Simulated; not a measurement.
# Pb4Os2F2Cl2, r2SCAN: a self-consistent calculation at fixed positions

Program: an electronic-structure code (development build), plane waves with its own PAW datasets. The cell is a known structure type with other elements put in, at an estimated volume. It was generated, and needn't be a real material.

## Input

Lengths are in Å, energies in eV and positions fractional. Keys for the starting density, mixing and convergence are left out.

```yaml
crystal:
  lattice:
    - [-5.809032, 0.0, 0.0]
    - [0.0, -5.809032, 0.0]
    - [0.0, 2.904516, 6.367497]
  atoms:
    - { symbol: Pb, position: [0.7771, 0.89635, 0.2927] }
    - { symbol: Pb, position: [0.2229, 0.39635, 0.2927] }
    - { symbol: Pb, position: [0.7771, 0.60365, 0.7073] }
    - { symbol: Pb, position: [0.2229, 0.10365, 0.7073] }
    - { symbol: Os, position: [0.0, 0.25, 0.5] }
    - { symbol: Os, position: [0.0, 0.75, 0.5] }
    - { symbol: F, position: [0.5, 0.25, 0.5] }
    - { symbol: F, position: [0.5, 0.75, 0.5] }
    - { symbol: Cl, position: [0.7742, 0.25, 0.0] }
    - { symbol: Cl, position: [0.2258, 0.75, 0.0] }
kpoints:
  mp_grid: { grid: [3, 4, 3], shift: [0.5, 0.0, 0.5] }
magnetization:
  spin_polarized: false
scf:
  occupations: { method: cold, width: 0.0184 }
  lower_state_search: "off"
hamiltonian:
  pseudopotentials: { kind: paw }
  xc: r2scan
basis:
  ecutwfc: 500
```

## Result

- Free energy: -74254.5024 eV per cell, -7425.4502 eV per atom (its zero depends on the PAW datasets)
- Energy extrapolated to zero smearing: -74254.5026 eV per cell
- Valence electrons: 116
- k-points at the start of the run: 14
- Spin: not polarised

Electrons near each atom are the smooth valence density's integral over a sphere (radii in Å: Pb 1.40, Os 1.40, F 0.96, Cl 1.28). The spheres may overlap, only waves up to 11 Å⁻¹ are summed, and the values aren't ionic charges.

| Atom | Electrons |
|---|---|
| Pb 1 | 12.37 |
| Pb 2 | 12.37 |
| Pb 3 | 12.37 |
| Pb 4 | 12.37 |
| Os 5 | 15.74 |
| Os 6 | 15.74 |
| F 7 | 6.70 |
| F 8 | 6.70 |
| Cl 9 | 6.16 |
| Cl 10 | 6.16 |

Long-wave Fourier components of the smooth valence density, as its integral over the cell times exp(-iG·r), in electrons:

| h k l | d, Å | Re | Im |
|---|---|---|---|
| 0 0 1 | 6.367 | -41.8 | 0.00 |
| 1 0 0 | 5.809 | 23.8 | 0.00 |
| 1 0 1 | 4.292 | -12.1 | 0.00 |
| 1 0 -1 | 4.292 | -12.1 | 0.00 |
| 1 1 0 | 3.909 | -12.8 | 0.00 |
| 1 1 -1 | 3.909 | -12.8 | 0.00 |
| 1 -1 0 | 3.909 | 12.8 | 0.00 |
| 1 -1 1 | 3.909 | 12.8 | 0.00 |
| 0 0 2 | 3.184 | 11.5 | 0.00 |
| 1 1 1 | 2.952 | 33.6 | 0.00 |
| 1 -1 -1 | 2.952 | -33.6 | 0.00 |
| 1 1 -2 | 2.952 | 33.6 | 0.00 |
| 1 -1 2 | 2.952 | -33.6 | 0.00 |
| 0 2 -1 | 2.905 | -6.88 | 0.00 |

This state isn't known to be the ground state.
